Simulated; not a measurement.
# P2Ni2Eu, r2SCAN: a self-consistent calculation at fixed positions

Program: an electronic-structure code (development build), plane waves with its own PAW datasets. The cell is strained, with displaced atoms. It was generated, and needn't be a real material.

## Input

Lengths are in Å, energies in eV and positions fractional. Keys for the starting density, mixing and convergence are left out.

```yaml
crystal:
  lattice:
    - [0.088319, 3.760042, 0.025654]
    - [3.954255, 0.088319, -0.074411]
    - [2.110748, 1.893337, -4.689967]
  atoms:
    - { symbol: P, position: [0.354588, 0.333434, 0.269294] }
    - { symbol: P, position: [0.599629, 0.642931, 0.740115] }
    - { symbol: Ni, position: [0.717184, 0.234056, 0.545387] }
    - { symbol: Ni, position: [0.217758, 0.768494, 0.502861] }
    - { symbol: Eu, position: [0.004285, 0.953647, 0.013796] }
kpoints:
  mp_grid: { grid: [5, 5, 4], shift: [0.5, 0.5, 0.0] }
magnetization:
  spin_polarized: false
scf:
  occupations: { method: fermi_dirac }
  lower_state_search: standard
hamiltonian:
  pseudopotentials: { kind: paw }
  xc: r2scan
basis:
  ecutwfc: 500
```

## Result

- Free energy: -21986.4077 eV per cell, -4397.2815 eV per atom (its zero depends on the PAW datasets)
- Energy extrapolated to zero smearing: -21986.3554 eV per cell
- Valence electrons: 63
- k-points at the start of the run: 51
- Spin: not polarised

Electrons near each atom are the smooth valence density's integral over a sphere (radii in Å: P 1.39, Ni 1.38, Eu 1.40). The spheres may overlap, only waves up to 11 Å⁻¹ are summed, and the values aren't ionic charges.

| Atom | Electrons |
|---|---|
| P 1 | 5.16 |
| P 2 | 5.32 |
| Ni 3 | 18.38 |
| Ni 4 | 18.48 |
| Eu 5 | 14.88 |

Long-wave Fourier components of the smooth valence density, as the integral over the cell of the density times exp(-iG·r), in electrons:

| h k l | d, Å | Re | Im |
|---|---|---|---|
| 0 0 1 | 4.663 | -18.8 | 3.66 |
| 0 1 1 | 3.688 | 7.89 | 2.05 |
| 0 1 0 | 3.587 | 11.1 | 2.98 |
| 1 0 0 | 3.503 | 7.48 | -0.82 |
| 1 0 1 | 3.467 | 4.02 | -1.79 |
| 1 1 1 | 2.787 | -14.6 | 0.99 |
| 1 -1 0 | 2.661 | -14.4 | -7.90 |
| 0 1 2 | 2.490 | 5.65 | 2.16 |
| 1 0 -1 | 2.413 | 12.1 | 1.84 |
| 1 1 2 | 2.409 | 31.3 | -1.88 |
| 0 1 -1 | 2.398 | 2.91 | 2.12 |
| 1 0 2 | 2.378 | 15.1 | -1.97 |
| 1 1 0 | 2.375 | 30.2 | 6.50 |
| 1 -1 -1 | 2.348 | 29.5 | 6.83 |

This state isn't known to be the ground state. Spin polarisation was switched off, and a magnetic state may lie much lower.
